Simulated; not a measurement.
# YBaFe2O5, r2SCAN with spin-orbit coupling: a self-consistent calculation at fixed positions

Program: an electronic-structure code (development build), plane waves with its own PAW datasets. The cell is strained, with displaced atoms. It was generated, and needn't be a real material.

## Input

Lengths are in Å, energies in eV and positions fractional. Keys for the starting density, mixing and convergence are left out.

```yaml
crystal:
  lattice:
    - [3.943991, -0.051924, 0.018877]
    - [-0.051662, 3.864209, 0.139184]
    - [0.036308, 0.269061, 7.65913]
  atoms:
    - { symbol: "Y", position: [0.017449, 0.966992, 0.46381] }
    - { symbol: Ba, position: [0.011098, 0.945715, 0.015928] }
    - { symbol: Fe, position: [0.558239, 0.482738, 0.275546] }
    - { symbol: Fe, position: [0.546263, 0.433218, 0.74842] }
    - { symbol: O, position: [0.460462, 0.496242, 0.994867] }
    - { symbol: O, position: [0.54432, 0.99797, 0.321298] }
    - { symbol: O, position: [0.469185, 0.948413, 0.699719] }
    - { symbol: O, position: [0.95868, 0.503947, 0.292993] }
    - { symbol: O, position: [0.995955, 0.442042, 0.701967] }
kpoints:
  mp_grid: { grid: [5, 5, 3], shift: [0.0, 0.0, 0.5] }
magnetization:
  noncollinear: true
  spin_orbit: true
scf:
  occupations: { method: fermi_dirac }
hamiltonian:
  pseudopotentials: { kind: paw_fr }
  xc: r2scan
basis:
  ecutwfc: 500
```

## Result

- Free energy: -21621.9323 eV per cell, -2402.4369 eV per atom (its zero depends on the PAW datasets)
- Energy extrapolated to zero smearing: -21621.7817 eV per cell
- Valence electrons: 83
- k-points at the start of the run: 38
- Spin: spinor wavefunctions, with every site's spin moment under 0.01 μB

Electrons near each atom are the smooth valence density's integral over a sphere (radii in Å: Y 1.40, Ba 1.40, Fe 1.40, O 0.95). The spheres may overlap, only waves up to 11 Å⁻¹ are summed, and the values aren't ionic charges.

| Atom | Electrons |
|---|---|
| Y 1 | 8.89 |
| Ba 2 | 7.42 |
| Fe 3 | 17.06 |
| Fe 4 | 16.25 |
| O 5 | 5.66 |
| O 6 | 5.80 |
| O 7 | 5.63 |
| O 8 | 5.94 |
| O 9 | 5.67 |

Long-wave Fourier components of the smooth valence density, as the integral over the cell of the density times exp(-iG·r), in electrons:

| h k l | d, Å | Re | Im |
|---|---|---|---|
| 0 0 1 | 7.644 | -5.33 | -2.28 |
| 1 0 0 | 3.943 | -17.4 | 7.80 |
| 0 1 0 | 3.856 | -18.1 | -3.62 |
| 0 0 2 | 3.822 | -24.7 | 6.71 |
| 0 1 1 | 3.546 | -1.02 | -0.35 |
| 1 0 1 | 3.520 | 0.40 | -4.77 |
| 1 0 -1 | 3.489 | -7.48 | 0.26 |
| 0 1 -1 | 3.348 | -9.82 | 0.93 |
| 0 1 2 | 2.817 | 24.0 | 6.41 |
| 1 -1 0 | 2.795 | 12.8 | -11.8 |
| 1 0 2 | 2.759 | 18.9 | -12.5 |
| 1 0 -2 | 2.729 | 24.3 | -6.77 |
| 1 1 0 | 2.720 | 16.6 | -2.61 |
| 1 -1 -1 | 2.663 | 6.17 | 3.90 |

A later search on this cell and these settings reached a state 333 meV per atom lower, so the state above isn't the ground state.
